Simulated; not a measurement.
# H8Se4F, a composed functional: a self-consistent calculation at fixed positions

Program: an electronic-structure code (development build), plane waves with its own PAW datasets. The cell is a crystal's, with a point defect. It was generated, and needn't be a real material.

## Input

Lengths are in Å, energies in eV and positions fractional. Keys for the starting density, mixing and convergence are left out.

```yaml
crystal:
  lattice:
    - [-3.122713, 2.821147, 6.174694]
    - [2.916661, -2.938184, 6.130187]
    - [3.238311, 3.09829, -0.080772]
  atoms:
    - { symbol: H, position: [0.121736, 0.128611, 0.502246] }
    - { symbol: H, position: [0.123198, 0.620997, 0.999027] }
    - { symbol: H, position: [0.624836, 0.123191, 0.993783] }
    - { symbol: H, position: [0.627049, 0.628236, 0.498062] }
    - { symbol: H, position: [0.379145, 0.372932, 0.502313] }
    - { symbol: H, position: [0.371933, 0.874306, 0.012219] }
    - { symbol: H, position: [0.874172, 0.384311, 0.01467] }
    - { symbol: H, position: [0.874135, 0.869081, 0.498134] }
    - { symbol: Se, position: [0.997926, 0.996689, 0.008938] }
    - { symbol: Se, position: [0.999924, 0.500969, 0.496581] }
    - { symbol: Se, position: [0.512499, 0.992409, 0.505273] }
    - { symbol: Se, position: [0.503919, 0.495952, 0.000937] }
    - { symbol: F, position: [0.252132, 0.779544, 0.54254] }
kpoints:
  mp_grid: { grid: [3, 3, 4], shift: [0.0, 0.5, 0.0] }
magnetization:
  spin_polarized: false
scf:
  occupations: { method: fermi_dirac, width: 0.0481 }
  lower_state_search: "off"
hamiltonian:
  pseudopotentials: { kind: paw }
  xc: { exchange: r2scan, correlation: pbesol }
basis:
  ecutwfc: 500
```

## Result

- Free energy: -22853.3937 eV per cell, -1757.9534 eV per atom (its zero depends on the PAW datasets)
- Energy extrapolated to zero smearing: -22853.3606 eV per cell
- Valence electrons: 79
- k-points at the start of the run: 19
- Spin: not polarised

Electrons near each atom are the smooth valence density's integral over a sphere (radii in Å: H 0.66, Se 1.40, F 0.96). The spheres may overlap, only waves up to 11 Å⁻¹ are summed, and the values aren't ionic charges.

| Atom | Electrons |
|---|---|
| H 1 | 0.37 |
| H 2 | 0.38 |
| H 3 | 0.39 |
| H 4 | 0.38 |
| H 5 | 0.38 |
| H 6 | 0.37 |
| H 7 | 0.39 |
| H 8 | 0.39 |
| Se 9 | 14.43 |
| Se 10 | 14.47 |
| Se 11 | 14.46 |
| Se 12 | 14.44 |
| F 13 | 6.56 |

Long-wave Fourier components of the smooth valence density, as its integral over the cell times exp(-iG·r), in electrons:

| h k l | d, Å | Re | Im |
|---|---|---|---|
| 1 0 0 | 6.930 | -0.03 | -5.05 |
| 0 1 0 | 6.871 | 1.15 | 7.45 |
| 1 1 0 | 6.149 | 6.45 | -0.29 |
| 0 0 1 | 4.475 | -6.19 | 0.92 |
| 1 -1 0 | 4.168 | -6.15 | -0.33 |
| 1 0 -1 | 3.863 | -1.57 | 6.76 |
| 0 1 1 | 3.780 | -2.61 | -6.15 |
| 0 1 -1 | 3.720 | 0.45 | -6.88 |
| 2 1 0 | 3.692 | -1.42 | -6.49 |
| 1 1 -1 | 3.682 | 42.2 | 0.46 |
| 1 2 0 | 3.665 | 2.28 | 5.64 |
| 1 0 1 | 3.663 | 1.59 | 4.01 |
| 1 1 1 | 3.557 | 41.8 | 1.80 |
| 2 0 0 | 3.465 | 40.6 | -1.95 |

This state isn't known to be the ground state.
